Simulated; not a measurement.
# HfNi2, a composed functional: a self-consistent calculation at fixed positions

Program: an electronic-structure code (development build), plane waves with its own PAW datasets. The cell is a crystal's, with a point defect. It was generated, and needn't be a real material.

## Input

Lengths are in Å, energies in eV and positions fractional. Keys for the starting density, mixing and convergence are left out.

```yaml
crystal:
  lattice:
    - [6.209172, -0.004715, -0.015393]
    - [-0.002358, 3.126488, -0.018812]
    - [-0.007697, -0.018812, 3.133124]
  atoms:
    - { symbol: Hf, position: [0.766629, 0.478616, 0.49651] }
    - { symbol: Ni, position: [0.994071, 0.942456, 0.97443] }
    - { symbol: Ni, position: [0.517252, 0.983827, 0.953144] }
kpoints:
  mp_grid: { grid: [3, 6, 6], shift: [0.5, 0.5, 0.0] }
magnetization:
  spin_polarized: false
scf:
  occupations: { method: gaussian, width: 0.0183 }
  lower_state_search: "off"
hamiltonian:
  pseudopotentials: { kind: paw }
  xc: { exchange: rpw86, correlation: pbe }
basis:
  ecutwfc: 420
```

## Result

- Free energy: -27526.3458 eV per cell, -9175.4486 eV per atom (its zero depends on the PAW datasets)
- Energy extrapolated to zero smearing: -27526.3457 eV per cell
- Valence electrons: 62
- k-points at the start of the run: 54
- Spin: not polarised

Electrons near each atom are the smooth valence density's integral over a sphere (radii in Å: Hf 1.40, Ni 1.38). The spheres may overlap, only waves up to 11 Å⁻¹ are summed, and the values aren't ionic charges.

| Atom | Electrons |
|---|---|
| Hf 1 | 24.11 |
| Ni 2 | 17.58 |
| Ni 3 | 17.46 |

Long-wave Fourier components of the smooth valence density, as its integral over the cell times exp(-iG·r), in electrons:

| h k l | d, Å | Re | Im |
|---|---|---|---|
| 1 0 0 | 6.209 | 2.51 | 25.6 |
| 0 0 1 | 3.133 | 9.15 | 5.88 |
| 0 1 0 | 3.126 | 9.12 | 3.94 |
| 2 0 0 | 3.105 | 9.83 | 1.76 |
| 1 0 -1 | 2.803 | -1.08 | -12.7 |
| 1 -1 0 | 2.794 | -4.25 | -17.4 |
| 1 0 1 | 2.792 | -1.42 | -16.1 |
| 1 1 0 | 2.791 | -0.56 | -11.1 |
| 0 1 -1 | 2.226 | 35.8 | 1.61 |
| 2 0 -1 | 2.211 | 34.3 | -9.63 |
| 2 -1 0 | 2.205 | 34.4 | -11.3 |
| 2 1 0 | 2.201 | 34.9 | 2.47 |
| 0 1 1 | 2.200 | 33.4 | 12.1 |
| 2 0 1 | 2.200 | 35.5 | 1.01 |

This state isn't known to be the ground state.
